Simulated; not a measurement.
# Ba2O6CdW, PBEsol: a self-consistent calculation at fixed positions

Program: an electronic-structure code (development build), plane waves with its own PAW datasets. The cell is a known structure type with other elements put in, at an estimated volume. It was generated, and needn't be a real material.

## Input

Lengths are in Å, energies in eV and positions fractional. Keys for the starting density, mixing and convergence are left out.

```yaml
crystal:
  lattice:
    - [0.0, 4.181089, 4.181089]
    - [4.181089, 0.0, 4.181089]
    - [4.181089, 4.181089, 0.0]
  atoms:
    - { symbol: Ba, position: [0.25, 0.25, 0.25] }
    - { symbol: Ba, position: [0.75, 0.75, 0.75] }
    - { symbol: O, position: [0.75, 0.25, 0.25] }
    - { symbol: O, position: [0.25, 0.75, 0.25] }
    - { symbol: O, position: [0.25, 0.75, 0.75] }
    - { symbol: O, position: [0.75, 0.25, 0.75] }
    - { symbol: O, position: [0.25, 0.25, 0.75] }
    - { symbol: O, position: [0.75, 0.75, 0.25] }
    - { symbol: Cd, position: [0.0, 0.0, 0.0] }
    - { symbol: W, position: [0.5, 0.5, 0.5] }
kpoints:
  mp_grid: { grid: [4, 4, 4], shift: [0.0, 0.0, 0.0] }
magnetization:
  spin_polarized: false
scf:
  occupations: { method: fermi_dirac, width: 0.0231 }
  lower_state_search: "off"
hamiltonian:
  pseudopotentials: { kind: paw }
  xc: pbesol
basis:
  ecutwfc: 420
```

## Result

- Free energy: -33537.3130 eV per cell, -3353.7313 eV per atom (its zero depends on the PAW datasets)
- Energy extrapolated to zero smearing: -33537.3130 eV per cell
- Valence electrons: 90
- k-points at the start of the run: 8
- Spin: not polarised

Electrons near each atom are the smooth valence density's integral over a sphere (radii in Å: Ba 1.40, O 0.95, Cd 1.40, W 1.40). The spheres may overlap, only waves up to 11 Å⁻¹ are summed, and the values aren't ionic charges.

| Atom | Electrons |
|---|---|
| Ba 1 | 7.36 |
| Ba 2 | 7.36 |
| O 3 | 5.62 |
| O 4 | 5.62 |
| O 5 | 5.62 |
| O 6 | 5.62 |
| O 7 | 5.62 |
| O 8 | 5.62 |
| Cd 9 | 19.37 |
| W 10 | 12.36 |

Long-wave Fourier components of the smooth valence density, as its integral over the cell times exp(-iG·r), in electrons:

| h k l | d, Å | Re | Im |
|---|---|---|---|
| 0 0 1 | 4.828 | 6.46 | 0.00 |
| 0 1 0 | 4.828 | 6.46 | 0.00 |
| 1 0 0 | 4.828 | 6.46 | 0.00 |
| 1 1 1 | 4.828 | 6.46 | 0.00 |
| 0 1 1 | 4.181 | 24.9 | 0.00 |
| 1 0 1 | 4.181 | 24.9 | 0.00 |
| 1 1 0 | 4.181 | 24.9 | 0.00 |
| 0 1 -1 | 2.957 | 18.0 | 0.00 |
| 1 0 -1 | 2.957 | 18.0 | 0.00 |
| 1 1 2 | 2.957 | 18.0 | 0.00 |
| 1 2 1 | 2.957 | 18.0 | 0.00 |
| 1 -1 0 | 2.957 | 18.0 | 0.00 |
| 2 1 1 | 2.957 | 18.0 | 0.00 |
| 0 1 2 | 2.521 | 6.15 | 0.00 |

This state isn't known to be the ground state.
